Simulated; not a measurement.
# N4Be4Ca2, r2SCAN: a self-consistent calculation at fixed positions

Program: an electronic-structure code (development build), plane waves with its own PAW datasets. The cell is a slab in vacuum. It was generated, and needn't be a real material.

## Input

Lengths are in Å, energies in eV and positions fractional. Keys for the starting density, mixing and convergence are left out.

```yaml
crystal:
  lattice:
    - [5.310036, 0.0, 0.0]
    - [-2.33119, 4.759441, 0.0]
    - [0.0, 0.0, 20.28943783]
  atoms:
    - { symbol: "N", position: [0.50265, 0.144676, 0.57234333] }
    - { symbol: "N", position: [0.54996, 0.790578, 0.46610998] }
    - { symbol: "N", position: [0.105916, 0.254703, 0.42953524] }
    - { symbol: "N", position: [0.040405, 0.60461, 0.53172407] }
    - { symbol: Be, position: [0.23182, 0.529669, 0.47032987] }
    - { symbol: Be, position: [0.767034, 0.460121, 0.58106281] }
    - { symbol: Be, position: [0.365282, 0.847736, 0.52437559] }
    - { symbol: Be, position: [0.82954, 0.917604, 0.41893719] }
    - { symbol: Ca, position: [0.939713, 0.017269, 0.5481396] }
    - { symbol: Ca, position: [0.64417, 0.352587, 0.44701134] }
kpoints:
  mp_grid: { grid: [4, 4, 1], shift: [0.0, 0.5, 0.0] }
magnetization:
  spin_polarized: false
scf:
  occupations: { method: cold, width: 0.0145 }
  lower_state_search: "off"
hamiltonian:
  pseudopotentials: { kind: paw }
  xc: r2scan
efield:
  axis: 3
  dipole_correction: true
basis:
  ecutwfc: 500
```

## Result

- Free energy: -5561.3061 eV per cell, -556.1306 eV per atom (its zero depends on the PAW datasets)
- Energy extrapolated to zero smearing: -5561.3061 eV per cell
- Valence electrons: 48
- k-points at the start of the run: 8
- Spin: not polarised

Electrons near each atom are the smooth valence density's integral over a sphere (radii in Å: N 1.02, Be 1.31, Ca 1.40). The spheres may overlap, only waves up to 11 Å⁻¹ are summed, and the values aren't ionic charges.

| Atom | Electrons |
|---|---|
| N 1 | 4.81 |
| N 2 | 5.07 |
| N 3 | 4.86 |
| N 4 | 5.02 |
| Be 5 | 3.81 |
| Be 6 | 2.75 |
| Be 7 | 3.62 |
| Be 8 | 2.53 |
| Ca 9 | 8.47 |
| Ca 10 | 8.45 |

Long-wave Fourier components of the smooth valence density, as its integral over the cell times exp(-iG·r), in electrons:

| h k l | d, Å | Re | Im |
|---|---|---|---|
| 0 0 1 | 20.289 | -44.6 | -0.34 |
| 0 0 2 | 10.145 | 35.4 | 0.59 |
| 0 0 3 | 6.763 | -22.8 | -0.69 |
| 0 0 4 | 5.072 | 9.82 | 0.63 |
| 1 0 0 | 4.769 | 1.35 | 5.89 |
| 0 1 0 | 4.759 | 2.70 | -6.73 |
| 1 0 1 | 4.642 | -1.19 | -4.24 |
| 1 0 -1 | 4.642 | -1.55 | -6.85 |
| 0 1 1 | 4.634 | -3.78 | 9.03 |
| 0 1 -1 | 4.634 | -0.94 | 2.23 |
| 1 -1 0 | 4.501 | -0.47 | 0.04 |
| 1 -1 1 | 4.394 | 2.64 | -1.71 |
| 1 -1 -1 | 4.394 | -1.55 | 1.32 |
| 1 0 2 | 4.316 | 0.92 | 1.59 |

This state isn't known to be the ground state.
